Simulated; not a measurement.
# ZrRb2Cl6B2Bi2Nd, PBE: a self-consistent calculation at fixed positions

Program: an electronic-structure code (development build), plane waves with its own PAW datasets. The cell is a stack of two films. It was generated, and needn't be a real material.

## Input

Lengths are in Å, energies in eV and positions fractional. Keys for the starting density, mixing and convergence are left out.

```yaml
crystal:
  lattice:
    - [6.617403, -0.011132, -0.009476]
    - [-3.24362, 5.671685, -0.011134]
    - [-0.013563, -0.025865, 9.235616]
  atoms:
    - { symbol: Zr, position: [0.32198, 0.685263, 0.349619] }
    - { symbol: Rb, position: [0.644531, 0.38154, 0.51491] }
    - { symbol: Rb, position: [0.974117, 0.083324, 0.172313] }
    - { symbol: Cl, position: [0.632092, 0.885897, 0.504456] }
    - { symbol: Cl, position: [0.444285, 0.034785, 0.173204] }
    - { symbol: Cl, position: [0.991221, 0.539292, 0.192069] }
    - { symbol: Cl, position: [0.151742, 0.402636, 0.511732] }
    - { symbol: Cl, position: [0.163223, 0.864361, 0.499047] }
    - { symbol: Cl, position: [0.474165, 0.559744, 0.19633] }
    - { symbol: B, position: [0.605279, 0.070556, 0.904667] }
    - { symbol: B, position: [0.36476, 0.326573, 0.919154] }
    - { symbol: Bi, position: [0.002374, 0.190465, 0.768073] }
    - { symbol: Bi, position: [0.465209, 0.682674, 0.770216] }
    - { symbol: Nd, position: [0.009801, 0.682685, 0.915294] }
kpoints:
  mp_grid: { grid: [3, 3, 2], shift: [0.5, 0.0, 0.0] }
magnetization:
  spin_polarized: false
scf:
  occupations: { method: fermi_dirac }
  lower_state_search: "off"
hamiltonian:
  pseudopotentials: { kind: paw }
  xc: pbe
basis:
  ecutwfc: 420
```

## Result

- Free energy: -49635.6534 eV per cell, -3545.4038 eV per atom (its zero depends on the PAW datasets)
- Energy extrapolated to zero smearing: -49635.2397 eV per cell
- Valence electrons: 122
- k-points at the start of the run: 10
- Spin: not polarised

Electrons near each atom are the smooth valence density's integral over a sphere (radii in Å: Zr 1.40, Rb 1.40, Cl 1.28, B 1.15, Bi 1.40, Nd 1.40). The spheres may overlap, only waves up to 11 Å⁻¹ are summed, and the values aren't ionic charges.

| Atom | Electrons |
|---|---|
| Zr 1 | 10.82 |
| Rb 2 | 7.47 |
| Rb 3 | 7.50 |
| Cl 4 | 6.39 |
| Cl 5 | 6.24 |
| Cl 6 | 6.38 |
| Cl 7 | 6.47 |
| Cl 8 | 6.33 |
| Cl 9 | 6.45 |
| B 10 | 2.16 |
| B 11 | 2.23 |
| Bi 12 | 12.90 |
| Bi 13 | 12.93 |
| Nd 14 | 11.48 |

Long-wave Fourier components of the smooth valence density, as its integral over the cell times exp(-iG·r), in electrons:

| h k l | d, Å | Re | Im |
|---|---|---|---|
| 0 0 1 | 9.236 | -3.69 | 4.23 |
| 1 0 0 | 5.739 | 3.01 | -14.0 |
| 1 -1 0 | 5.690 | -6.75 | 22.5 |
| 0 1 0 | 5.666 | -8.52 | 14.1 |
| 1 0 -1 | 4.886 | 15.3 | -2.57 |
| 1 0 1 | 4.863 | 5.33 | 8.35 |
| 1 -1 1 | 4.845 | -7.21 | 1.58 |
| 1 -1 -1 | 4.844 | 12.0 | -16.0 |
| 0 1 -1 | 4.842 | -1.40 | -0.84 |
| 0 1 1 | 4.818 | 5.45 | -0.41 |
| 0 0 2 | 4.618 | -10.4 | 7.50 |
| 1 0 -2 | 3.607 | -4.84 | 3.13 |
| 0 1 -2 | 3.589 | 13.1 | 6.62 |
| 1 0 2 | 3.588 | 8.72 | 5.27 |

This state isn't known to be the ground state.
